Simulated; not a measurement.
# Si4Rh4Lu4, PBE: a self-consistent calculation at fixed positions

Program: an electronic-structure code (development build), plane waves with its own PAW datasets. The cell is a known structure type with other elements put in, then strained and with its atoms displaced. It was generated, and needn't be a real material.

## Input

Lengths are in Å, energies in eV and positions fractional. Keys for the starting density, mixing and convergence are left out.

```yaml
crystal:
  lattice:
    - [6.73903, -0.008546, 0.02097]
    - [-0.005349, 4.212281, -0.008945]
    - [0.023327, -0.015897, 7.505423]
  atoms:
    - { symbol: Si, position: [0.798502, 0.267243, 0.609641] }
    - { symbol: Si, position: [0.703928, 0.749322, 0.115163] }
    - { symbol: Si, position: [0.290542, 0.253703, 0.895975] }
    - { symbol: Si, position: [0.203358, 0.727766, 0.393945] }
    - { symbol: Rh, position: [0.144383, 0.255182, 0.544828] }
    - { symbol: Rh, position: [0.354083, 0.76091, 0.070101] }
    - { symbol: Rh, position: [0.655753, 0.236722, 0.936808] }
    - { symbol: Rh, position: [0.848154, 0.755247, 0.440887] }
    - { symbol: Lu, position: [0.509553, 0.261606, 0.306654] }
    - { symbol: Lu, position: [0.985352, 0.759399, 0.805642] }
    - { symbol: Lu, position: [0.006504, 0.236591, 0.19442] }
    - { symbol: Lu, position: [0.476324, 0.750722, 0.697412] }
kpoints:
  mp_grid: { grid: [3, 4, 3], shift: [0.5, 0.5, 0.5] }
magnetization:
  spin_polarized: false
scf:
  occupations: { method: fermi_dirac }
  lower_state_search: "off"
hamiltonian:
  pseudopotentials: { kind: paw }
  xc: pbe
basis:
  ecutwfc: 420
```

## Result

- Free energy: -87096.8568 eV per cell, -7258.0714 eV per atom (its zero depends on the PAW datasets)
- Energy extrapolated to zero smearing: -87096.7672 eV per cell
- Valence electrons: 184
- k-points at the start of the run: 18
- Spin: not polarised

Electrons near each atom are the smooth valence density's integral over a sphere (radii in Å: Si 1.40, Rh 1.40, Lu 1.40). The spheres may overlap, only waves up to 11 Å⁻¹ are summed, and the values aren't ionic charges.

| Atom | Electrons |
|---|---|
| Si 1 | 3.66 |
| Si 2 | 3.64 |
| Si 3 | 3.54 |
| Si 4 | 3.73 |
| Rh 5 | 16.51 |
| Rh 6 | 16.44 |
| Rh 7 | 16.39 |
| Rh 8 | 16.45 |
| Lu 9 | 22.95 |
| Lu 10 | 22.92 |
| Lu 11 | 22.96 |
| Lu 12 | 22.92 |

Long-wave Fourier components of the smooth valence density, as its integral over the cell times exp(-iG·r), in electrons:

| h k l | d, Å | Re | Im |
|---|---|---|---|
| 0 0 1 | 7.505 | -0.80 | -1.90 |
| 1 0 0 | 6.739 | 0.77 | 0.11 |
| 1 0 1 | 5.030 | -5.26 | 1.63 |
| 1 0 -1 | 4.999 | -4.28 | 1.36 |
| 0 1 0 | 4.212 | 2.95 | 0.07 |
| 0 0 2 | 3.753 | -21.2 | 1.79 |
| 0 1 -1 | 3.680 | 52.7 | -0.22 |
| 0 1 1 | 3.667 | -45.7 | 1.23 |
| 1 -1 0 | 3.576 | 1.22 | 1.94 |
| 1 1 0 | 3.568 | 4.34 | -0.23 |
| 2 0 0 | 3.369 | 52.7 | 5.14 |
| 1 0 2 | 3.287 | -21.6 | 1.21 |
| 1 0 -2 | 3.270 | 25.9 | -0.27 |
| 1 -1 1 | 3.237 | -28.1 | -3.35 |

This state isn't known to be the ground state.
